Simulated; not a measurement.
# Mn2Ge2Hg2Se8, PBE: a self-consistent calculation at fixed positions

Program: an electronic-structure code (development build), plane waves with its own PAW datasets. The cell is a known structure type with other elements put in, then strained and with its atoms displaced. It was generated, and needn't be a real material.

## Input

Lengths are in Å, energies in eV and positions fractional. Keys for the starting density, mixing and convergence are left out.

```yaml
crystal:
  lattice:
    - [-10.540341, 0.02042, -0.004412]
    - [0.011475, -5.283371, 3.186893]
    - [-0.008772, 5.283453, 3.187026]
  atoms:
    - { symbol: Mn, position: [0.998436, 0.266121, 0.254672] }
    - { symbol: Mn, position: [0.504198, 0.246403, 0.25623] }
    - { symbol: Ge, position: [0.740439, 0.519207, 0.95789] }
    - { symbol: Ge, position: [0.250108, 0.951903, 0.516264] }
    - { symbol: Hg, position: [0.751358, 0.855287, 0.530642] }
    - { symbol: Hg, position: [0.250878, 0.518265, 0.845724] }
    - { symbol: Se, position: [0.927426, 0.70892, 0.172867] }
    - { symbol: Se, position: [0.075141, 0.175555, 0.719142] }
    - { symbol: Se, position: [0.579647, 0.725165, 0.184076] }
    - { symbol: Se, position: [0.426568, 0.183431, 0.715994] }
    - { symbol: Se, position: [0.743591, 0.139992, 0.954047] }
    - { symbol: Se, position: [0.255674, 0.970718, 0.150376] }
    - { symbol: Se, position: [0.754093, 0.437426, 0.554089] }
    - { symbol: Se, position: [0.245996, 0.550386, 0.440981] }
kpoints:
  mp_grid: { grid: [2, 4, 4], shift: [0.5, 0.0, 0.0] }
magnetization:
  spin_polarized: false
scf:
  occupations: { method: cold, width: 0.1527 }
  lower_state_search: "off"
hamiltonian:
  pseudopotentials: { kind: paw }
  xc: pbe
basis:
  ecutwfc: 420
```

## Result

- Free energy: -87760.0862 eV per cell, -6268.5776 eV per atom (its zero depends on the PAW datasets)
- Energy extrapolated to zero smearing: -87760.0806 eV per cell
- Valence electrons: 226
- k-points at the start of the run: 16
- Spin: not polarised

Electrons near each atom are the smooth valence density's integral over a sphere (radii in Å: Mn 1.40, Ge 1.40, Hg 1.40, Se 1.40). The spheres may overlap, only waves up to 11 Å⁻¹ are summed, and the values aren't ionic charges.

| Atom | Electrons |
|---|---|
| Mn 1 | 13.67 |
| Mn 2 | 13.68 |
| Ge 3 | 13.45 |
| Ge 4 | 13.38 |
| Hg 5 | 18.74 |
| Hg 6 | 18.71 |
| Se 7 | 14.95 |
| Se 8 | 15.01 |
| Se 9 | 15.12 |
| Se 10 | 15.01 |
| Se 11 | 15.14 |
| Se 12 | 15.04 |
| Se 13 | 15.05 |
| Se 14 | 15.06 |

Long-wave Fourier components of the smooth valence density, as its integral over the cell times exp(-iG·r), in electrons:

| h k l | d, Å | Re | Im |
|---|---|---|---|
| 1 0 0 | 10.540 | -0.89 | 0.80 |
| 0 0 1 | 5.458 | -6.50 | -10.0 |
| 0 1 0 | 5.458 | -5.29 | -12.8 |
| 0 1 -1 | 5.283 | -33.3 | -0.13 |
| 2 0 0 | 5.270 | -54.5 | -2.37 |
| 1 -1 0 | 4.852 | 6.48 | -9.26 |
| 1 0 1 | 4.849 | 6.87 | 10.4 |
| 1 0 -1 | 4.844 | -8.99 | 10.2 |
| 1 1 0 | 4.841 | -12.4 | -7.80 |
| 1 -1 1 | 4.731 | -20.3 | 2.68 |
| 1 1 -1 | 4.716 | 21.5 | -3.67 |
| 2 -1 0 | 3.796 | 11.6 | 32.2 |
| 2 0 1 | 3.794 | 12.7 | -35.2 |
| 2 0 -1 | 3.789 | 13.4 | 31.8 |

This state isn't known to be the ground state.
